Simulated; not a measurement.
# Ir2FeC6N6Ga, r2SCAN: a self-consistent calculation at fixed positions

Program: an electronic-structure code (development build), plane waves with its own PAW datasets. The cell is a crystal's, with a point defect. It was generated, and needn't be a real material.

## Input

Lengths are in Å, energies in eV and positions fractional. Keys for the starting density, mixing and convergence are left out.

```yaml
crystal:
  lattice:
    - [0.143651, 5.292869, 5.178055]
    - [5.645591, -0.041142, 5.362848]
    - [5.709468, 5.54154, -0.105019]
  atoms:
    - { symbol: Ir, position: [0.484017, 0.506065, 0.524092] }
    - { symbol: Ir, position: [0.258821, 0.249111, 0.232546] }
    - { symbol: Fe, position: [0.986203, 0.013029, 0.000419] }
    - { symbol: C, position: [0.809531, 0.178593, 0.186199] }
    - { symbol: C, position: [0.805817, 0.222329, 0.787187] }
    - { symbol: C, position: [0.217853, 0.825402, 0.804903] }
    - { symbol: C, position: [0.228621, 0.779486, 0.187472] }
    - { symbol: C, position: [0.798103, 0.801284, 0.209413] }
    - { symbol: C, position: [0.209478, 0.162565, 0.812923] }
    - { symbol: "N", position: [0.656608, 0.31687, 0.33303] }
    - { symbol: "N", position: [0.68158, 0.312276, 0.683617] }
    - { symbol: "N", position: [0.297264, 0.673552, 0.705402] }
    - { symbol: "N", position: [0.339511, 0.710013, 0.295629] }
    - { symbol: "N", position: [0.676328, 0.703026, 0.302846] }
    - { symbol: "N", position: [0.339428, 0.322638, 0.653457] }
    - { symbol: Ga, position: [0.723122, 0.722382, 0.737655] }
kpoints:
  mp_grid: { grid: [3, 3, 3], shift: [0.0, 0.0, 0.5] }
magnetization:
  spin_polarized: false
scf:
  occupations: { method: fermi_dirac, width: 0.0299 }
  lower_state_search: "off"
hamiltonian:
  pseudopotentials: { kind: paw }
  xc: r2scan
basis:
  ecutwfc: 500
```

## Result

- Free energy: -35963.9611 eV per cell, -2247.7476 eV per atom (its zero depends on the PAW datasets)
- Energy extrapolated to zero smearing: -35963.9251 eV per cell
- Valence electrons: 117
- k-points at the start of the run: 14
- Spin: not polarised

Electrons near each atom are the smooth valence density's integral over a sphere (radii in Å: Ir 1.40, Fe 1.40, C 1.06, N 1.02, Ga 1.40). The spheres may overlap, only waves up to 11 Å⁻¹ are summed, and the values aren't ionic charges.

| Atom | Electrons |
|---|---|
| Ir 1 | 16.74 |
| Ir 2 | 15.34 |
| Fe 3 | 15.96 |
| C 4 | 3.37 |
| C 5 | 4.17 |
| C 6 | 3.53 |
| C 7 | 4.21 |
| C 8 | 4.47 |
| C 9 | 3.44 |
| N 10 | 4.60 |
| N 11 | 5.26 |
| N 12 | 4.85 |
| N 13 | 5.23 |
| N 14 | 5.36 |
| N 15 | 4.97 |
| Ga 16 | 11.29 |

Long-wave Fourier components of the smooth valence density, as its integral over the cell times exp(-iG·r), in electrons:

| h k l | d, Å | Re | Im |
|---|---|---|---|
| 0 0 1 | 6.456 | -3.05 | -1.61 |
| 0 1 0 | 6.362 | -4.95 | -3.73 |
| 1 1 1 | 6.283 | 0.61 | 5.62 |
| 1 0 0 | 6.071 | -9.81 | -4.26 |
| 0 1 1 | 5.602 | 23.7 | -6.57 |
| 1 0 1 | 5.429 | 22.5 | -2.82 |
| 1 1 0 | 5.317 | 23.2 | -2.77 |
| 1 1 2 | 3.975 | 40.9 | 5.19 |
| 0 1 -1 | 3.906 | 39.9 | 2.64 |
| 1 2 1 | 3.888 | 40.8 | 2.30 |
| 1 -1 0 | 3.826 | 40.2 | 2.75 |
| 1 0 -1 | 3.826 | 40.9 | 0.71 |
| 2 1 1 | 3.700 | 39.5 | 8.83 |
| 0 1 2 | 3.390 | 1.48 | 1.94 |

This state isn't known to be the ground state.
